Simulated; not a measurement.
# CsCl, r2SCAN: a self-consistent calculation at fixed positions

Program: an electronic-structure code (development build), plane waves with its own PAW datasets. The cell matches entry 9008789 of the Crystallography Open Database, at 0.971 times its volume per atom.

## Input

Lengths are in Å, energies in eV and positions fractional. Keys for the starting density, mixing and convergence are left out.

```yaml
crystal:
  lattice:
    - [4.08323909, 0.0, 0.0]
    - [0.0, 4.08323909, 0.0]
    - [0.0, 0.0, 4.08323909]
  atoms:
    - { symbol: Cs, position: [0.0, 0.0, 0.0] }
    - { symbol: Cl, position: [0.5, 0.5, 0.5] }
kpoints:
  mp_grid: { grid: [5, 5, 5], shift: [0.0, 0.0, 0.0] }
magnetization:
  spin_polarized: false
scf:
  occupations: { method: fermi_dirac, width: 0.021 }
  lower_state_search: "off"
hamiltonian:
  pseudopotentials: { kind: paw }
  xc: r2scan
basis:
  ecutwfc: 500
```

## Result

- Free energy: -6773.9313 eV per cell, -3386.9657 eV per atom (its zero depends on the PAW datasets)
- Energy extrapolated to zero smearing: -6773.9313 eV per cell
- Valence electrons: 16
- k-points at the start of the run: 10
- Spin: not polarised

Electrons near each atom are the smooth valence density's integral over a sphere (radii in Å: Cs 1.40, Cl 1.28). The spheres may overlap, only waves up to 11 Å⁻¹ are summed, and the values aren't ionic charges.

| Atom | Electrons |
|---|---|
| Cs 1 | 6.69 |
| Cl 2 | 6.23 |

Long-wave Fourier components of the smooth valence density, as its integral over the cell times exp(-iG·r), in electrons:

| h k l | d, Å | Re | Im |
|---|---|---|---|
| 0 0 1 | 4.083 | -0.23 | 0.00 |
| 0 1 0 | 4.083 | -0.23 | 0.00 |
| 1 0 0 | 4.083 | -0.23 | 0.00 |
| 0 1 1 | 2.887 | 6.10 | 0.00 |
| 0 1 -1 | 2.887 | 6.10 | 0.00 |
| 1 0 1 | 2.887 | 6.10 | 0.00 |
| 1 0 -1 | 2.887 | 6.10 | 0.00 |
| 1 1 0 | 2.887 | 6.10 | 0.00 |
| 1 -1 0 | 2.887 | 6.10 | 0.00 |
| 1 1 1 | 2.357 | -0.67 | 0.00 |
| 1 1 -1 | 2.357 | -0.67 | 0.00 |
| 1 -1 1 | 2.357 | -0.67 | 0.00 |
| 1 -1 -1 | 2.357 | -0.67 | 0.00 |
| 0 0 2 | 2.042 | 2.14 | 0.00 |

This state isn't known to be the ground state.
